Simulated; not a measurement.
# In2Mo3C3, PBE: a self-consistent calculation at fixed positions

Program: an electronic-structure code (development build), plane waves with its own PAW datasets. The cell is a crystal's, with a point defect. It was generated, and needn't be a real material.

## Input

Lengths are in Å, energies in eV and positions fractional. Keys for the starting density, mixing and convergence are left out.

```yaml
crystal:
  lattice:
    - [3.045413, 5.265642, -0.005328]
    - [-3.038383, 5.261583, -0.004076]
    - [-0.000791, -0.003431, 3.845483]
  atoms:
    - { symbol: In, position: [0.266975, 0.758235, 0.019093] }
    - { symbol: In, position: [0.013757, 0.264099, 0.005271] }
    - { symbol: Mo, position: [0.583089, 0.430658, 0.504539] }
    - { symbol: Mo, position: [0.411384, 0.987392, 0.53982] }
    - { symbol: Mo, position: [0.019499, 0.5748, 0.494234] }
    - { symbol: C, position: [0.322521, 0.340175, 0.007222] }
    - { symbol: C, position: [0.668565, 0.65857, 0.048458] }
    - { symbol: C, position: [0.970773, 0.019546, 0.512419] }
kpoints:
  mp_grid: { grid: [4, 4, 5], shift: [0.5, 0.0, 0.0] }
magnetization:
  spin_polarized: false
scf:
  occupations: { method: methfessel_paxton, width: 0.1529 }
  lower_state_search: "off"
hamiltonian:
  pseudopotentials: { kind: paw }
  xc: pbe
total_charge: -1
basis:
  ecutwfc: 420
```

## Result

- Free energy: -26788.8060 eV per cell, -3348.6007 eV per atom (its zero depends on the PAW datasets)
- Energy extrapolated to zero smearing: -26788.8061 eV per cell
- Valence electrons: 81
- k-points at the start of the run: 40
- Spin: not polarised

Electrons near each atom are the smooth valence density's integral over a sphere (radii in Å: In 1.40, Mo 1.40, C 1.06). The spheres may overlap, only waves up to 11 Å⁻¹ are summed, and the values aren't ionic charges.

| Atom | Electrons |
|---|---|
| In 1 | 12.00 |
| In 2 | 12.04 |
| Mo 3 | 12.57 |
| Mo 4 | 12.53 |
| Mo 5 | 12.57 |
| C 6 | 3.52 |
| C 7 | 3.55 |
| C 8 | 3.44 |

Long-wave Fourier components of the smooth valence density, as its integral over the cell times exp(-iG·r), in electrons:

| h k l | d, Å | Re | Im |
|---|---|---|---|
| 1 0 0 | 5.271 | 1.42 | -12.6 |
| 0 1 0 | 5.264 | -9.71 | 0.87 |
| 1 1 0 | 5.264 | 1.45 | -13.4 |
| 0 0 1 | 3.845 | -7.60 | 0.12 |
| 1 0 -1 | 3.108 | 7.36 | -6.00 |
| 1 1 -1 | 3.108 | 5.88 | -6.65 |
| 0 1 -1 | 3.106 | 0.24 | -3.40 |
| 1 0 1 | 3.105 | 8.36 | -9.48 |
| 0 1 1 | 3.104 | 2.82 | 1.96 |
| 1 1 1 | 3.102 | 6.79 | -9.45 |
| 1 -1 0 | 3.042 | -10.5 | -3.62 |
| 2 1 0 | 3.041 | -6.58 | 2.98 |
| 1 2 0 | 3.038 | -8.14 | -5.03 |
| 2 0 0 | 2.635 | 12.2 | -0.50 |

This state isn't known to be the ground state.
